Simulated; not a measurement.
# Ta2F9SrCe3, PBE: a self-consistent calculation at fixed positions

Program: an electronic-structure code (development build), plane waves with its own PAW datasets. The cell is a known structure type with other elements put in, then strained and with its atoms displaced. It was generated, and needn't be a real material.

## Input

Lengths are in Å, energies in eV and positions fractional. Keys for the starting density, mixing and convergence are left out.

```yaml
crystal:
  lattice:
    - [2.949138, 5.115552, -0.003282]
    - [-2.932931, 5.106194, -0.004795]
    - [0.001901, -0.005855, 7.383779]
  atoms:
    - { symbol: Ta, position: [0.337848, 0.362458, 0.181267] }
    - { symbol: Ta, position: [0.703944, 0.668666, 0.813837] }
    - { symbol: F, position: [0.111278, 0.730242, 0.320989] }
    - { symbol: F, position: [0.148057, 0.190688, 0.333452] }
    - { symbol: F, position: [0.690149, 0.138138, 0.335866] }
    - { symbol: F, position: [0.790499, 0.384899, 0.673351] }
    - { symbol: F, position: [0.378541, 0.808308, 0.668167] }
    - { symbol: F, position: [0.867319, 0.827833, 0.637035] }
    - { symbol: Sr, position: [0.052997, 0.989712, 0.500048] }
    - { symbol: Ce, position: [0.993471, 0.019904, 0.978152] }
    - { symbol: F, position: [0.433522, 0.537588, 0.992713] }
    - { symbol: F, position: [0.034978, 0.462992, 0.025324] }
    - { symbol: F, position: [0.487324, 0.961711, 0.007448] }
    - { symbol: Ce, position: [0.361792, 0.327284, 0.622055] }
    - { symbol: Ce, position: [0.671986, 0.70627, 0.306273] }
kpoints:
  mp_grid: { grid: [4, 4, 3], shift: [0.5, 0.0, 0.0] }
magnetization:
  spin_polarized: false
scf:
  occupations: { method: fermi_dirac }
  lower_state_search: "off"
hamiltonian:
  pseudopotentials: { kind: paw }
  xc: pbe
basis:
  ecutwfc: 420
```

## Result

- Free energy: -50408.1662 eV per cell, -3360.5444 eV per atom (its zero depends on the PAW datasets)
- Energy extrapolated to zero smearing: -50407.6077 eV per cell
- Valence electrons: 135
- k-points at the start of the run: 24
- Spin: not polarised

Electrons near each atom are the smooth valence density's integral over a sphere (radii in Å: Ta 1.40, F 0.96, Sr 1.40, Ce 1.40). The spheres may overlap, only waves up to 11 Å⁻¹ are summed, and the values aren't ionic charges.

| Atom | Electrons |
|---|---|
| Ta 1 | 11.61 |
| Ta 2 | 11.84 |
| F 3 | 6.84 |
| F 4 | 6.81 |
| F 5 | 6.76 |
| F 6 | 6.86 |
| F 7 | 6.82 |
| F 8 | 6.79 |
| Sr 9 | 9.14 |
| Ce 10 | 9.40 |
| F 11 | 6.75 |
| F 12 | 6.77 |
| F 13 | 6.73 |
| Ce 14 | 9.46 |
| Ce 15 | 9.43 |

Long-wave Fourier components of the smooth valence density, as its integral over the cell times exp(-iG·r), in electrons:

| h k l | d, Å | Re | Im |
|---|---|---|---|
| 0 0 1 | 7.384 | -0.55 | -2.77 |
| 1 1 0 | 5.111 | -3.62 | 0.96 |
| 1 0 0 | 5.105 | -0.51 | -1.24 |
| 0 1 0 | 5.091 | -1.96 | 5.54 |
| 1 1 -1 | 4.205 | -21.9 | -4.95 |
| 1 0 -1 | 4.200 | 5.94 | 0.58 |
| 1 1 1 | 4.199 | 7.01 | -0.42 |
| 1 0 1 | 4.199 | -20.4 | -4.90 |
| 0 1 -1 | 4.194 | 1.46 | 3.09 |
| 0 1 1 | 4.189 | -21.7 | -1.65 |
| 0 0 2 | 3.692 | -2.88 | -3.15 |
| 1 1 -2 | 2.995 | 0.20 | -0.57 |
| 1 0 -2 | 2.992 | 14.3 | -14.3 |
| 1 0 2 | 2.991 | -1.92 | -3.28 |

This state isn't known to be the ground state.
